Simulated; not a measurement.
# Pb4B4Pd6, a composed functional: a self-consistent calculation at fixed positions

Program: an electronic-structure code (development build), plane waves with its own PAW datasets. The cell is a known structure type with other elements put in, then strained and with its atoms displaced. It was generated, and needn't be a real material.

## Input

Lengths are in Å, energies in eV and positions fractional. Keys for the starting density, mixing and convergence are left out.

```yaml
crystal:
  lattice:
    - [7.470654, 0.012836, -0.034452]
    - [0.008864, 5.350575, -0.019304]
    - [-0.02531, -0.020536, 5.542141]
  atoms:
    - { symbol: Pb, position: [0.253178, 0.750092, 0.79997] }
    - { symbol: Pb, position: [0.746255, 0.252105, 0.194588] }
    - { symbol: Pb, position: [0.254403, 0.238917, 0.254802] }
    - { symbol: Pb, position: [0.748727, 0.748447, 0.743444] }
    - { symbol: B, position: [0.955275, 0.243546, 0.665558] }
    - { symbol: B, position: [0.536506, 0.25219, 0.661295] }
    - { symbol: B, position: [0.454662, 0.756081, 0.329523] }
    - { symbol: B, position: [0.042716, 0.751112, 0.3397] }
    - { symbol: Pd, position: [0.252795, 0.241668, 0.787319] }
    - { symbol: Pd, position: [0.752106, 0.744444, 0.222143] }
    - { symbol: Pd, position: [0.001025, 0.999246, 0.002854] }
    - { symbol: Pd, position: [0.499254, 0.499768, 0.001891] }
    - { symbol: Pd, position: [0.495104, 0.00546, 0.991253] }
    - { symbol: Pd, position: [0.995716, 0.495866, 0.991793] }
kpoints:
  mp_grid: { grid: [3, 4, 3], shift: [0.5, 0.5, 0.0] }
magnetization:
  spin_polarized: false
scf:
  occupations: { method: methfessel_paxton, width: 0.0141 }
  lower_state_search: "off"
hamiltonian:
  pseudopotentials: { kind: paw }
  xc:
    exchange: { pbe: { weight: 1.0, kappa: 0.734, mu: 0.2549 } }
    correlation: { pbe: { weight: 1.0, beta: 0.0783 } }
basis:
  ecutwfc: 420
```

## Result

- Free energy: -90391.4986 eV per cell, -6456.5356 eV per atom (its zero depends on the PAW datasets)
- Energy extrapolated to zero smearing: -90391.4986 eV per cell
- Valence electrons: 176
- k-points at the start of the run: 18
- Spin: not polarised

Electrons near each atom are the smooth valence density's integral over a sphere (radii in Å: Pb 1.40, B 1.15, Pd 1.40). The spheres may overlap, only waves up to 11 Å⁻¹ are summed, and the values aren't ionic charges.

| Atom | Electrons |
|---|---|
| Pb 1 | 12.39 |
| Pb 2 | 12.39 |
| Pb 3 | 12.22 |
| Pb 4 | 12.20 |
| B 5 | 2.35 |
| B 6 | 2.38 |
| B 7 | 2.34 |
| B 8 | 2.33 |
| Pd 9 | 17.85 |
| Pd 10 | 17.75 |
| Pd 11 | 17.85 |
| Pd 12 | 17.90 |
| Pd 13 | 17.94 |
| Pd 14 | 17.83 |

Long-wave Fourier components of the smooth valence density, as its integral over the cell times exp(-iG·r), in electrons:

| h k l | d, Å | Re | Im |
|---|---|---|---|
| 1 0 0 | 7.470 | -1.07 | -0.35 |
| 0 0 1 | 5.542 | 70.6 | 1.11 |
| 0 1 0 | 5.350 | 0.95 | -0.85 |
| 1 0 -1 | 4.471 | -25.8 | -0.54 |
| 1 0 1 | 4.431 | 25.3 | -1.11 |
| 1 1 0 | 4.357 | -26.7 | -2.15 |
| 1 -1 0 | 4.343 | 26.8 | -4.00 |
| 0 1 -1 | 3.863 | 3.14 | -2.43 |
| 0 1 1 | 3.835 | -3.19 | -1.45 |
| 2 0 0 | 3.735 | -3.42 | 2.84 |
| 1 1 -1 | 3.444 | -0.11 | 0.58 |
| 1 -1 1 | 3.419 | -0.90 | -2.97 |
| 1 -1 -1 | 3.417 | 0.94 | 0.65 |
| 1 1 1 | 3.406 | 0.20 | -2.31 |

This state isn't known to be the ground state.
